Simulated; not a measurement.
# O8Y2V2, a composed functional: a self-consistent calculation at fixed positions

Program: an electronic-structure code (development build), plane waves with its own PAW datasets. The cell is a known structure type with other elements put in, at an estimated volume. It was generated, and needn't be a real material.

## Input

Lengths are in Å, energies in eV and positions fractional. Keys for the starting density, mixing and convergence are left out.

```yaml
crystal:
  lattice:
    - [3.52456989, 5.48194165, 0.0]
    - [3.52456989, -5.48194165, 0.0]
    - [3.69130732, 0.0, -3.81312683]
  atoms:
    - { symbol: O, position: [0.286, 0.2024, 0.6626] }
    - { symbol: O, position: [0.7976, 0.714, 0.8374] }
    - { symbol: O, position: [0.714, 0.7976, 0.3374] }
    - { symbol: O, position: [0.2024, 0.286, 0.1626] }
    - { symbol: "Y", position: [0.6212, 0.3788, 0.75] }
    - { symbol: "Y", position: [0.3788, 0.6212, 0.25] }
    - { symbol: V, position: [0.1445, 0.8555, 0.75] }
    - { symbol: V, position: [0.8555, 0.1445, 0.25] }
    - { symbol: O, position: [0.5738, 0.01, 0.7032] }
    - { symbol: O, position: [0.99, 0.4262, 0.7968] }
    - { symbol: O, position: [0.4262, 0.99, 0.2968] }
    - { symbol: O, position: [0.01, 0.5738, 0.2032] }
kpoints:
  mp_grid: { grid: [4, 4, 5], shift: [0.5, 0.5, 0.0] }
magnetization:
  spin_polarized: false
scf:
  occupations: { method: fermi_dirac }
  lower_state_search: "off"
hamiltonian:
  pseudopotentials: { kind: paw }
  xc:
    exchange: { pbe: { weight: 1.0, kappa: 0.702, mu: 0.1338 } }
    correlation: pbe
basis:
  ecutwfc: 420
```

## Result

- Free energy: -17852.1483 eV per cell, -1487.6790 eV per atom (its zero depends on the PAW datasets)
- Energy extrapolated to zero smearing: -17852.1481 eV per cell
- Valence electrons: 96
- k-points at the start of the run: 26
- Spin: not polarised

Electrons near each atom are the smooth valence density's integral over a sphere (radii in Å: O 0.95, Y 1.40, V 1.40). The spheres may overlap, only waves up to 11 Å⁻¹ are summed, and the values aren't ionic charges.

| Atom | Electrons |
|---|---|
| O 1 | 5.64 |
| O 2 | 5.64 |
| O 3 | 5.64 |
| O 4 | 5.64 |
| Y 5 | 8.90 |
| Y 6 | 8.90 |
| V 7 | 13.08 |
| V 8 | 13.08 |
| O 9 | 5.63 |
| O 10 | 5.63 |
| O 11 | 5.63 |
| O 12 | 5.63 |

Long-wave Fourier components of the smooth valence density, as the integral over the cell of the density times exp(-iG·r), in electrons:

| h k l | d, Å | Re | Im |
|---|---|---|---|
| 1 -1 0 | 5.482 | -5.73 | 0.00 |
| 0 1 1 | 4.765 | -9.46 | 0.00 |
| 1 0 1 | 4.765 | 9.46 | 0.00 |
| 0 1 0 | 4.598 | 3.54 | 0.00 |
| 1 0 0 | 4.598 | 3.54 | 0.00 |
| 1 -1 1 | 3.130 | 28.1 | 0.00 |
| 1 -1 -1 | 3.130 | -28.1 | 0.00 |
| 2 -1 1 | 3.007 | 5.29 | 0.00 |
| 1 -2 -1 | 3.007 | -5.29 | 0.00 |
| 1 -2 0 | 2.964 | -9.96 | 0.00 |
| 2 -1 0 | 2.964 | -9.96 | 0.00 |
| 0 2 1 | 2.963 | -25.4 | 0.00 |
| 2 0 1 | 2.963 | 25.4 | 0.00 |
| 2 -2 0 | 2.741 | -2.89 | 0.00 |

This state isn't known to be the ground state.
